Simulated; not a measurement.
# O6W2, PBEsol: a self-consistent calculation at fixed positions

Program: an electronic-structure code (development build), plane waves with its own PAW datasets. The cell matches entry 1521534 of the Crystallography Open Database, at 1.000 times its volume per atom.

## Input

Lengths are in Å, energies in eV and positions fractional. Keys for the starting density, mixing and convergence are left out.

```yaml
crystal:
  lattice:
    - [5.558, 0.0, 0.0]
    - [0.0, 5.558, 0.0]
    - [0.0, 0.0, 3.745]
  atoms:
    - { symbol: O, position: [0.25, 0.25, 0.478] }
    - { symbol: O, position: [0.75, 0.75, 0.522] }
    - { symbol: W, position: [0.25, 0.25, 0.9271] }
    - { symbol: W, position: [0.75, 0.75, 0.0729] }
    - { symbol: O, position: [0.0, 0.0, 0.0] }
    - { symbol: O, position: [0.5, 0.0, 0.0] }
    - { symbol: O, position: [0.5, 0.5, 0.0] }
    - { symbol: O, position: [0.0, 0.5, 0.0] }
kpoints:
  mp_grid: { grid: [3, 3, 5], shift: [0.5, 0.5, 0.0] }
magnetization:
  spin_polarized: false
scf:
  occupations: { method: fermi_dirac }
  lower_state_search: "off"
hamiltonian:
  pseudopotentials: { kind: paw }
  xc: pbesol
basis:
  ecutwfc: 420
```

## Result

- Free energy: -23879.2066 eV per cell, -2984.9008 eV per atom (its zero depends on the PAW datasets)
- Energy extrapolated to zero smearing: -23879.2062 eV per cell
- Valence electrons: 64
- k-points at the start of the run: 9
- Spin: not polarised

Electrons near each atom are the smooth valence density's integral over a sphere (radii in Å: O 0.95, W 1.40). The spheres may overlap, only waves up to 11 Å⁻¹ are summed, and the values aren't ionic charges.

| Atom | Electrons |
|---|---|
| O 1 | 5.91 |
| O 2 | 5.91 |
| W 3 | 13.48 |
| W 4 | 13.48 |
| O 5 | 5.68 |
| O 6 | 5.68 |
| O 7 | 5.68 |
| O 8 | 5.68 |

Long-wave Fourier components of the smooth valence density, as its integral over the cell times exp(-iG·r), in electrons:

| h k l | d, Å | Re | Im |
|---|---|---|---|
| 1 1 0 | 3.930 | -28.0 | 0.00 |
| 1 -1 0 | 3.930 | 28.0 | 0.00 |
| 0 0 1 | 3.745 | 25.7 | 0.00 |
| 0 1 1 | 3.106 | 5.32 | 0.00 |
| 0 1 -1 | 3.106 | -5.32 | 0.00 |
| 1 0 1 | 3.106 | 5.32 | 0.00 |
| 1 0 -1 | 3.106 | -5.32 | 0.00 |
| 0 2 0 | 2.779 | -4.52 | 0.00 |
| 2 0 0 | 2.779 | -4.52 | 0.00 |
| 1 1 1 | 2.711 | -3.04 | 0.00 |
| 1 1 -1 | 2.711 | -3.04 | 0.00 |
| 1 -1 1 | 2.711 | 3.04 | 0.00 |
| 1 -1 -1 | 2.711 | 3.04 | 0.00 |
| 0 2 1 | 2.232 | 12.0 | 0.00 |

This state isn't known to be the ground state.
